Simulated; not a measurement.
# Pb4Se4, a composed functional: a self-consistent calculation at fixed positions

Program: an electronic-structure code (development build), plane waves with its own PAW datasets. The cell is strained, with displaced atoms. It was generated, and needn't be a real material.

## Input

Lengths are in Å, energies in eV and positions fractional. Keys for the starting density, mixing and convergence are left out.

```yaml
crystal:
  lattice:
    - [-6.021782, -0.000986, -0.110061]
    - [0.110061, 0.114896, 6.281654]
    - [2.956846, 6.180386, -2.9709]
  atoms:
    - { symbol: Pb, position: [0.998306, 0.001664, 0.002897] }
    - { symbol: Pb, position: [0.492216, 0.500898, 0.994425] }
    - { symbol: Pb, position: [0.745624, 0.249867, 0.494686] }
    - { symbol: Pb, position: [0.252383, 0.751858, 0.50763] }
    - { symbol: Se, position: [0.753781, 0.748384, 0.506593] }
    - { symbol: Se, position: [0.259028, 0.251906, 0.511357] }
    - { symbol: Se, position: [0.991819, 0.509255, 0.997892] }
    - { symbol: Se, position: [0.499681, 0.005813, 0.001794] }
kpoints:
  mp_grid: { grid: [4, 3, 3], shift: [0.0, 0.0, 0.0] }
magnetization:
  spin_polarized: false
scf:
  occupations: { method: tetrahedron }
  lower_state_search: "off"
hamiltonian:
  pseudopotentials: { kind: paw }
  xc: { exchange: rpw86, correlation: vwn5 }
basis:
  ecutwfc: 420
```

## Result

- Free energy: -70524.1046 eV per cell, -8815.5131 eV per atom (its zero depends on the PAW datasets)
- Valence electrons: 120
- k-points at the start of the run: 19
- Spin: not polarised

Electrons near each atom are the smooth valence density's integral over a sphere (radii in Å: Pb 1.40, Se 1.40). The spheres may overlap, only waves up to 11 Å⁻¹ are summed, and the values aren't ionic charges.

| Atom | Electrons |
|---|---|
| Pb 1 | 11.90 |
| Pb 2 | 11.90 |
| Pb 3 | 11.90 |
| Pb 4 | 11.90 |
| Se 5 | 15.04 |
| Se 6 | 15.04 |
| Se 7 | 15.03 |
| Se 8 | 15.05 |

Long-wave Fourier components of the smooth valence density, as its integral over the cell times exp(-iG·r), in electrons:

| h k l | d, Å | Re | Im |
|---|---|---|---|
| 0 0 1 | 6.234 | 0.06 | 2.03 |
| 0 1 0 | 5.690 | -0.17 | 0.26 |
| 0 1 -1 | 5.525 | 0.68 | 1.18 |
| 1 0 0 | 5.422 | -0.93 | 0.30 |
| 1 0 -1 | 5.419 | -0.39 | 0.50 |
| 1 -1 0 | 4.424 | 0.06 | -2.48 |
| 1 1 -1 | 4.268 | 0.00 | 1.07 |
| 1 -1 -1 | 3.652 | -13.6 | -1.35 |
| 1 -1 1 | 3.565 | -13.5 | 1.38 |
| 1 1 0 | 3.564 | -13.6 | 1.89 |
| 0 1 1 | 3.525 | -0.18 | -0.56 |
| 1 1 -2 | 3.481 | -13.6 | -0.82 |
| 1 0 1 | 3.421 | 1.78 | 0.03 |
| 1 0 -2 | 3.419 | 1.32 | 0.62 |

This state isn't known to be the ground state.
